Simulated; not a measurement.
# O4Cl2Cd2Bi2, a composed functional: a self-consistent calculation at fixed positions

Program: an electronic-structure code (development build), plane waves with its own PAW datasets. The cell is strained, with displaced atoms. It was generated, and needn't be a real material.

## Input

Lengths are in Å, energies in eV and positions fractional. Keys for the starting density, mixing and convergence are left out.

```yaml
crystal:
  lattice:
    - [7.46079, -0.041839, 0.031455]
    - [-0.022826, 4.034368, -0.054336]
    - [-1.166177, -0.071251, 5.879461]
  atoms:
    - { symbol: O, position: [0.839562, 0.21511, 0.513751] }
    - { symbol: O, position: [0.148362, 0.75344, 0.483915] }
    - { symbol: O, position: [0.351313, 0.22791, 0.506505] }
    - { symbol: O, position: [0.627815, 0.766681, 0.447305] }
    - { symbol: Cl, position: [0.816564, 0.725773, 0.036571] }
    - { symbol: Cl, position: [0.16959, 0.319486, 0.975621] }
    - { symbol: Cd, position: [0.940944, 0.713818, 0.681224] }
    - { symbol: Cd, position: [0.075171, 0.196341, 0.31318] }
    - { symbol: Bi, position: [0.605537, 0.253042, 0.266774] }
    - { symbol: Bi, position: [0.413268, 0.813554, 0.688023] }
kpoints:
  mp_grid: { grid: [3, 5, 3], shift: [0.0, 0.0, 0.0] }
magnetization:
  spin_polarized: false
scf:
  occupations: { method: tetrahedron }
  lower_state_search: "off"
hamiltonian:
  pseudopotentials: { kind: paw }
  xc: { exchange: r2scan, correlation: pbesol }
basis:
  ecutwfc: 500
```

## Result

- Free energy: -45860.0884 eV per cell, -4586.0088 eV per atom (its zero depends on the PAW datasets)
- Valence electrons: 108
- k-points at the start of the run: 23
- Spin: not polarised

Electrons near each atom are the smooth valence density's integral over a sphere (radii in Å: O 0.95, Cl 1.28, Cd 1.40, Bi 1.40). The spheres may overlap, only waves up to 11 Å⁻¹ are summed, and the values aren't ionic charges.

| Atom | Electrons |
|---|---|
| O 1 | 5.71 |
| O 2 | 5.76 |
| O 3 | 5.74 |
| O 4 | 5.67 |
| Cl 5 | 6.31 |
| Cl 6 | 6.34 |
| Cd 7 | 18.72 |
| Cd 8 | 18.87 |
| Bi 9 | 12.70 |
| Bi 10 | 12.81 |

Long-wave Fourier components of the smooth valence density, as its integral over the cell times exp(-iG·r), in electrons:

| h k l | d, Å | Re | Im |
|---|---|---|---|
| 1 0 0 | 7.324 | 16.9 | -0.47 |
| 0 0 1 | 5.883 | -30.9 | -3.23 |
| 1 0 -1 | 5.084 | -4.57 | 1.22 |
| 1 0 1 | 4.211 | -1.10 | 3.49 |
| 0 1 0 | 4.033 | 5.04 | 0.25 |
| 2 0 0 | 3.662 | 15.9 | -3.77 |
| 1 -1 0 | 3.557 | 5.51 | -4.38 |
| 1 1 0 | 3.509 | -11.2 | -3.00 |
| 2 0 -1 | 3.414 | 27.7 | -5.69 |
| 0 1 -1 | 3.369 | 31.0 | 1.89 |
| 0 1 1 | 3.286 | -42.9 | -6.53 |
| 1 1 -1 | 3.178 | 4.57 | 11.2 |
| 1 -1 -1 | 3.142 | -5.64 | 11.2 |
| 1 -1 1 | 2.955 | 13.8 | -8.09 |

This state isn't known to be the ground state.
